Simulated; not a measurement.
# Si2Pd2Ce, r2SCAN: a self-consistent calculation at fixed positions

Program: an electronic-structure code (development build), plane waves with its own PAW datasets. The cell is a known structure type with other elements put in, at an estimated volume. It was generated, and needn't be a real material.

## Input

Lengths are in Å, energies in eV and positions fractional. Keys for the starting density, mixing and convergence are left out.

```yaml
crystal:
  lattice:
    - [0.0, 4.155207, 0.0]
    - [4.155207, 0.0, 0.0]
    - [2.077603, 2.077603, -4.932699]
  atoms:
    - { symbol: Si, position: [0.371, 0.371, 0.258] }
    - { symbol: Si, position: [0.629, 0.629, 0.742] }
    - { symbol: Pd, position: [0.75, 0.25, 0.5] }
    - { symbol: Pd, position: [0.25, 0.75, 0.5] }
    - { symbol: Ce, position: [0.0, 0.0, 0.0] }
kpoints:
  mp_grid: { grid: [5, 5, 4], shift: [0.0, 0.0, 0.0] }
magnetization:
  spin_polarized: false
scf:
  occupations: { method: fermi_dirac }
  lower_state_search: standard
hamiltonian:
  pseudopotentials: { kind: paw }
  xc: r2scan
basis:
  ecutwfc: 500
```

## Result

- Free energy: -21843.7500 eV per cell, -4368.7500 eV per atom (its zero depends on the PAW datasets)
- Energy extrapolated to zero smearing: -21843.6617 eV per cell
- Valence electrons: 56
- k-points at the start of the run: 33
- Spin: not polarised

Electrons near each atom are the smooth valence density's integral over a sphere (radii in Å: Si 1.40, Pd 1.40, Ce 1.40). The spheres may overlap, only waves up to 11 Å⁻¹ are summed, and the values aren't ionic charges.

| Atom | Electrons |
|---|---|
| Si 1 | 3.78 |
| Si 2 | 3.78 |
| Pd 3 | 17.72 |
| Pd 4 | 17.72 |
| Ce 5 | 9.28 |

Long-wave Fourier components of the smooth valence density, as its integral over the cell times exp(-iG·r), in electrons:

| h k l | d, Å | Re | Im |
|---|---|---|---|
| 0 0 1 | 4.933 | -22.4 | 0.00 |
| 0 1 0 | 3.829 | 3.82 | 0.00 |
| 0 1 1 | 3.829 | 3.82 | 0.00 |
| 1 0 0 | 3.829 | 3.82 | 0.00 |
| 1 0 1 | 3.829 | 3.82 | 0.00 |
| 1 1 1 | 2.938 | -16.7 | 0.00 |
| 1 -1 0 | 2.938 | -16.7 | 0.00 |
| 0 1 2 | 2.579 | 4.24 | 0.00 |
| 0 1 -1 | 2.579 | 4.24 | 0.00 |
| 1 0 2 | 2.579 | 4.24 | 0.00 |
| 1 0 -1 | 2.579 | 4.24 | 0.00 |
| 1 1 0 | 2.524 | 23.0 | 0.00 |
| 1 -1 1 | 2.524 | 23.0 | 0.00 |
| 1 -1 -1 | 2.524 | 23.0 | 0.00 |

This state isn't known to be the ground state.
